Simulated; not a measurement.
# Zn4Ag2Hf2S8, a composed functional: a self-consistent calculation at fixed positions

Program: an electronic-structure code (development build), plane waves with its own PAW datasets. The cell is a known structure type with other elements put in, at an estimated volume. It was generated, and needn't be a real material.

## Input

Lengths are in Å, energies in eV and positions fractional. Keys for the starting density, mixing and convergence are left out.

```yaml
crystal:
  lattice:
    - [0.0, 7.541475, 0.0]
    - [7.091535, -3.770737, 0.0]
    - [2.029867, 0.0, -5.807765]
  atoms:
    - { symbol: Zn, position: [0.62371, 0.49846, 0.76947] }
    - { symbol: Zn, position: [0.12525, 0.50154, 0.73053] }
    - { symbol: Zn, position: [0.37629, 0.50154, 0.23053] }
    - { symbol: Zn, position: [0.87475, 0.49846, 0.26947] }
    - { symbol: Ag, position: [0.62321, 0.0, 0.75] }
    - { symbol: Ag, position: [0.37679, 0.0, 0.25] }
    - { symbol: Hf, position: [0.12089, 0.0, 0.75] }
    - { symbol: Hf, position: [0.87911, 0.0, 0.25] }
    - { symbol: S, position: [0.1977, 0.1916, 0.9972] }
    - { symbol: S, position: [0.0061, 0.8084, 0.5028] }
    - { symbol: S, position: [0.8023, 0.8084, 0.0028] }
    - { symbol: S, position: [0.9939, 0.1916, 0.4972] }
    - { symbol: S, position: [0.4434, 0.2138, 0.5362] }
    - { symbol: S, position: [0.2296, 0.7862, 0.9638] }
    - { symbol: S, position: [0.5566, 0.7862, 0.4638] }
    - { symbol: S, position: [0.7704, 0.2138, 0.0362] }
kpoints:
  mp_grid: { grid: [3, 3, 3], shift: [0.0, 0.5, 0.0] }
magnetization:
  spin_polarized: false
scf:
  occupations: { method: methfessel_paxton, width: 0.1039 }
  lower_state_search: "off"
hamiltonian:
  pseudopotentials: { kind: paw }
  xc: { exchange: rpbe, correlation: pbe }
basis:
  ecutwfc: 420
```

## Result

- Free energy: -67211.0373 eV per cell, -4200.6898 eV per atom (its zero depends on the PAW datasets)
- Energy extrapolated to zero smearing: -67211.0365 eV per cell
- Valence electrons: 186
- k-points at the start of the run: 10
- Spin: not polarised

Electrons near each atom are the smooth valence density's integral over a sphere (radii in Å: Zn 1.40, Ag 1.40, Hf 1.40, S 1.32). The spheres may overlap, only waves up to 11 Å⁻¹ are summed, and the values aren't ionic charges.

| Atom | Electrons |
|---|---|
| Zn 1 | 10.75 |
| Zn 2 | 10.75 |
| Zn 3 | 10.75 |
| Zn 4 | 10.75 |
| Ag 5 | 17.99 |
| Ag 6 | 17.99 |
| Hf 7 | 24.64 |
| Hf 8 | 24.64 |
| S 9 | 5.58 |
| S 10 | 5.58 |
| S 11 | 5.58 |
| S 12 | 5.58 |
| S 13 | 5.41 |
| S 14 | 5.41 |
| S 15 | 5.41 |
| S 16 | 5.41 |

Long-wave Fourier components of the smooth valence density, as its integral over the cell times exp(-iG·r), in electrons:

| h k l | d, Å | Re | Im |
|---|---|---|---|
| 0 1 0 | 6.694 | 50.0 | 0.00 |
| 1 -1 0 | 6.571 | 14.4 | 0.00 |
| 1 0 0 | 6.571 | 14.4 | 0.00 |
| 1 0 1 | 4.750 | 10.2 | 0.00 |
| 1 -1 -1 | 4.750 | -10.2 | 0.00 |
| 1 -1 1 | 4.039 | 10.2 | 0.00 |
| 1 0 -1 | 4.039 | -10.2 | 0.00 |
| 1 -2 0 | 3.841 | 8.90 | 0.00 |
| 1 1 0 | 3.841 | 8.90 | 0.00 |
| 2 -1 0 | 3.771 | -0.20 | 0.00 |
| 1 -2 -1 | 3.727 | -11.0 | 0.00 |
| 1 1 1 | 3.727 | 11.0 | 0.00 |
| 0 2 0 | 3.347 | 79.0 | 0.00 |
| 2 -2 0 | 3.285 | 2.83 | 0.00 |

This state isn't known to be the ground state.
